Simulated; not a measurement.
# O3LaV, PBE: a self-consistent calculation at fixed positions

Program: an electronic-structure code (development build), plane waves with its own PAW datasets. The cell is strained, with displaced atoms. It was generated, and needn't be a real material.

## Input

Lengths are in Å, energies in eV and positions fractional. Keys for the starting density, mixing and convergence are left out.

```yaml
crystal:
  lattice:
    - [3.932573, -0.029396, 0.063673]
    - [-0.029396, 3.820734, 0.023005]
    - [0.063673, 0.023005, 3.862349]
  atoms:
    - { symbol: O, position: [0.508835, 0.502388, 0.00056] }
    - { symbol: O, position: [0.99862, 0.497612, 0.494545] }
    - { symbol: O, position: [0.514016, 0.99138, 0.493471] }
    - { symbol: La, position: [0.004439, 0.01013, 0.997414] }
    - { symbol: V, position: [0.505294, 0.505941, 0.491305] }
kpoints:
  mp_grid: { grid: [5, 5, 5], shift: [0.5, 0.0, 0.0] }
magnetization:
  spin_polarized: false
scf:
  occupations: { method: fermi_dirac }
  lower_state_search: "off"
hamiltonian:
  pseudopotentials: { kind: paw }
  xc: pbe
basis:
  ecutwfc: 420
```

## Result

- Free energy: -10871.5979 eV per cell, -2174.3196 eV per atom (its zero depends on the PAW datasets)
- Energy extrapolated to zero smearing: -10871.5558 eV per cell
- Valence electrons: 42
- k-points at the start of the run: 63
- Spin: not polarised

Electrons near each atom are the smooth valence density's integral over a sphere (radii in Å: O 0.95, La 1.40, V 1.40). The spheres may overlap, only waves up to 11 Å⁻¹ are summed, and the values aren't ionic charges.

| Atom | Electrons |
|---|---|
| O 1 | 5.75 |
| O 2 | 5.73 |
| O 3 | 5.76 |
| La 4 | 8.17 |
| V 5 | 13.58 |

Long-wave Fourier components of the smooth valence density, as the integral over the cell of the density times exp(-iG·r), in electrons:

| h k l | d, Å | Re | Im |
|---|---|---|---|
| 1 0 0 | 3.931 | -9.01 | 0.94 |
| 0 0 1 | 3.861 | -9.01 | -0.84 |
| 0 1 0 | 3.820 | -9.05 | 0.27 |
| 1 0 1 | 2.801 | 7.16 | 0.00 |
| 1 -1 0 | 2.761 | 7.05 | 0.62 |
| 0 1 1 | 2.732 | 6.92 | -0.14 |
| 1 1 0 | 2.719 | 6.81 | -1.11 |
| 1 0 -1 | 2.710 | 6.76 | -1.04 |
| 0 1 -1 | 2.699 | 6.74 | -1.06 |
| 1 -1 1 | 2.261 | 6.27 | -0.69 |
| 1 1 1 | 2.256 | 6.24 | -0.09 |
| 1 -1 -1 | 2.231 | 6.07 | -0.55 |
| 1 1 -1 | 2.191 | 5.94 | 0.07 |
| 2 0 0 | 1.965 | 15.7 | -1.24 |

This state isn't known to be the ground state.
